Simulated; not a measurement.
# AgCo2Ti, PBE: a self-consistent calculation at fixed positions

Program: an electronic-structure code (development build), plane waves with its own PAW datasets. The cell is a known structure type with other elements put in, then strained and with its atoms displaced. It was generated, and needn't be a real material.

## Input

Lengths are in Å, energies in eV and positions fractional. Keys for the starting density, mixing and convergence are left out.

```yaml
crystal:
  lattice:
    - [3.617924, 0.064052, 0.034306]
    - [0.064052, 3.591637, 0.01865]
    - [0.033562, 0.018245, 3.535976]
  atoms:
    - { symbol: Ag, position: [0.990819, 0.993878, 0.975573] }
    - { symbol: Co, position: [0.985875, 0.476037, 0.518287] }
    - { symbol: Co, position: [0.461479, 0.011782, 0.500668] }
    - { symbol: Ti, position: [0.520865, 0.487056, 0.982505] }
kpoints:
  mp_grid: { grid: [5, 5, 5], shift: [0.0, 0.5, 0.0] }
magnetization:
  spin_polarized: false
scf:
  occupations: { method: fermi_dirac }
  lower_state_search: "off"
hamiltonian:
  pseudopotentials: { kind: paw }
  xc: pbe
basis:
  ecutwfc: 420
```

## Result

- Free energy: -20341.2939 eV per cell, -5085.3235 eV per atom (its zero depends on the PAW datasets)
- Energy extrapolated to zero smearing: -20341.2327 eV per cell
- Valence electrons: 65
- k-points at the start of the run: 63
- Spin: not polarised

Electrons near each atom are the smooth valence density's integral over a sphere (radii in Å: Ag 1.40, Co 1.39, Ti 1.40). The spheres may overlap, only waves up to 11 Å⁻¹ are summed, and the values aren't ionic charges.

| Atom | Electrons |
|---|---|
| Ag 1 | 18.89 |
| Co 2 | 17.32 |
| Co 3 | 17.28 |
| Ti 4 | 11.59 |

Long-wave Fourier components of the smooth valence density, as its integral over the cell times exp(-iG·r), in electrons:

| h k l | d, Å | Re | Im |
|---|---|---|---|
| 1 0 0 | 3.616 | 6.16 | -0.14 |
| 0 1 0 | 3.590 | 5.88 | -3.22 |
| 0 0 1 | 3.535 | -5.19 | 4.69 |
| 1 1 0 | 2.594 | -5.23 | -3.95 |
| 1 0 1 | 2.552 | 4.10 | 5.45 |
| 0 1 1 | 2.531 | 4.57 | 2.17 |
| 0 1 -1 | 2.507 | 4.14 | 2.74 |
| 1 0 -1 | 2.505 | 4.60 | 0.94 |
| 1 -1 0 | 2.504 | -5.28 | -3.96 |
| 1 1 1 | 2.112 | 33.5 | 5.36 |
| 1 1 -1 | 2.071 | 32.5 | 3.82 |
| 1 -1 1 | 2.049 | 32.2 | 2.23 |
| 1 -1 -1 | 2.037 | 31.9 | 0.90 |
| 2 0 0 | 1.808 | 27.4 | 5.35 |

This state isn't known to be the ground state.
